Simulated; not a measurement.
# Lu8Ge15, r2SCAN: a self-consistent calculation at fixed positions

Program: an electronic-structure code (development build), plane waves with its own PAW datasets. The cell is a crystal's, with a point defect. It was generated, and needn't be a real material.

## Input

Lengths are in Å, energies in eV and positions fractional. Keys for the starting density, mixing and convergence are left out.

```yaml
crystal:
  lattice:
    - [5.751981, 3.312546, -0.014382]
    - [-5.791706, 3.363417, 4.275892]
    - [1.904124, -3.325548, 8.484689]
  atoms:
    - { symbol: Lu, position: [0.984284, 0.016763, 0.012213] }
    - { symbol: Lu, position: [0.50853, 0.99078, 0.498265] }
    - { symbol: Lu, position: [0.785088, 0.526246, 0.253766] }
    - { symbol: Lu, position: [0.109027, 0.243513, 0.377857] }
    - { symbol: Lu, position: [0.260907, 0.485451, 0.74921] }
    - { symbol: Lu, position: [0.371062, 0.727488, 0.123304] }
    - { symbol: Lu, position: [0.642873, 0.250931, 0.87376] }
    - { symbol: Lu, position: [0.884877, 0.76685, 0.62223] }
    - { symbol: Ge, position: [0.737477, 0.144954, 0.188873] }
    - { symbol: Ge, position: [0.232946, 0.147919, 0.677803] }
    - { symbol: Ge, position: [0.355053, 0.351845, 0.065701] }
    - { symbol: Ge, position: [0.495762, 0.628917, 0.439721] }
    - { symbol: Ge, position: [0.857466, 0.384798, 0.557947] }
    - { symbol: Ge, position: [0.990269, 0.628992, 0.943205] }
    - { symbol: Ge, position: [0.1088, 0.883021, 0.309301] }
    - { symbol: Ge, position: [0.616508, 0.876113, 0.817205] }
    - { symbol: Ge, position: [0.39429, 0.121782, 0.198414] }
    - { symbol: Ge, position: [0.026791, 0.370191, 0.083089] }
    - { symbol: Ge, position: [0.129124, 0.602089, 0.44211] }
    - { symbol: Ge, position: [0.534774, 0.38434, 0.553199] }
    - { symbol: Ge, position: [0.664294, 0.641072, 0.924825] }
    - { symbol: Ge, position: [0.764967, 0.868383, 0.309224] }
    - { symbol: Ge, position: [0.256011, 0.856841, 0.804505] }
kpoints:
  mp_grid: { grid: [3, 3, 2], shift: [0.5, 0.0, 0.0] }
magnetization:
  spin_polarized: false
scf:
  occupations: { method: fermi_dirac }
  lower_state_search: "off"
hamiltonian:
  pseudopotentials: { kind: paw }
  xc: r2scan
basis:
  ecutwfc: 500
```

## Result

- Free energy: -182491.7391 eV per cell, -7934.4234 eV per atom (its zero depends on the PAW datasets)
- Energy extrapolated to zero smearing: -182491.5866 eV per cell
- Valence electrons: 410
- k-points at the start of the run: 10
- Spin: not polarised

Electrons near each atom are the smooth valence density's integral over a sphere (radii in Å: Lu 1.40, Ge 1.40). The spheres may overlap, only waves up to 11 Å⁻¹ are summed, and the values aren't ionic charges.

| Atom | Electrons |
|---|---|
| Lu 1 | 22.89 |
| Lu 2 | 22.87 |
| Lu 3 | 22.94 |
| Lu 4 | 22.90 |
| Lu 5 | 22.88 |
| Lu 6 | 22.90 |
| Lu 7 | 22.84 |
| Lu 8 | 22.89 |
| Ge 9 | 13.82 |
| Ge 10 | 13.30 |
| Ge 11 | 13.65 |
| Ge 12 | 13.78 |
| Ge 13 | 13.79 |
| Ge 14 | 13.73 |
| Ge 15 | 13.73 |
| Ge 16 | 13.50 |
| Ge 17 | 13.89 |
| Ge 18 | 13.82 |
| Ge 19 | 13.77 |
| Ge 20 | 13.87 |
| Ge 21 | 13.71 |
| Ge 22 | 13.72 |
| Ge 23 | 13.56 |

Long-wave Fourier components of the smooth valence density, as its integral over the cell times exp(-iG·r), in electrons:

| h k l | d, Å | Re | Im |
|---|---|---|---|
| 0 0 1 | 9.106 | 0.55 | -16.6 |
| 0 1 0 | 7.048 | -11.4 | 7.58 |
| 0 1 1 | 6.237 | -4.05 | -12.9 |
| 1 -1 0 | 6.014 | 2.63 | -1.73 |
| 1 0 0 | 5.996 | 2.17 | 0.24 |
| 1 -1 -1 | 5.242 | -9.55 | 6.54 |
| 1 0 1 | 5.220 | 10.5 | -13.3 |
| 0 1 -1 | 5.084 | 10.9 | 3.04 |
| 1 -1 1 | 4.821 | 8.32 | 10.6 |
| 1 0 -1 | 4.820 | -1.78 | 17.9 |
| 0 0 2 | 4.553 | 6.95 | 4.75 |
| 0 1 2 | 4.249 | -9.83 | -2.13 |
| 1 -2 0 | 3.842 | 6.34 | -4.79 |
| 1 1 0 | 3.828 | -16.3 | 2.93 |

This state isn't known to be the ground state.
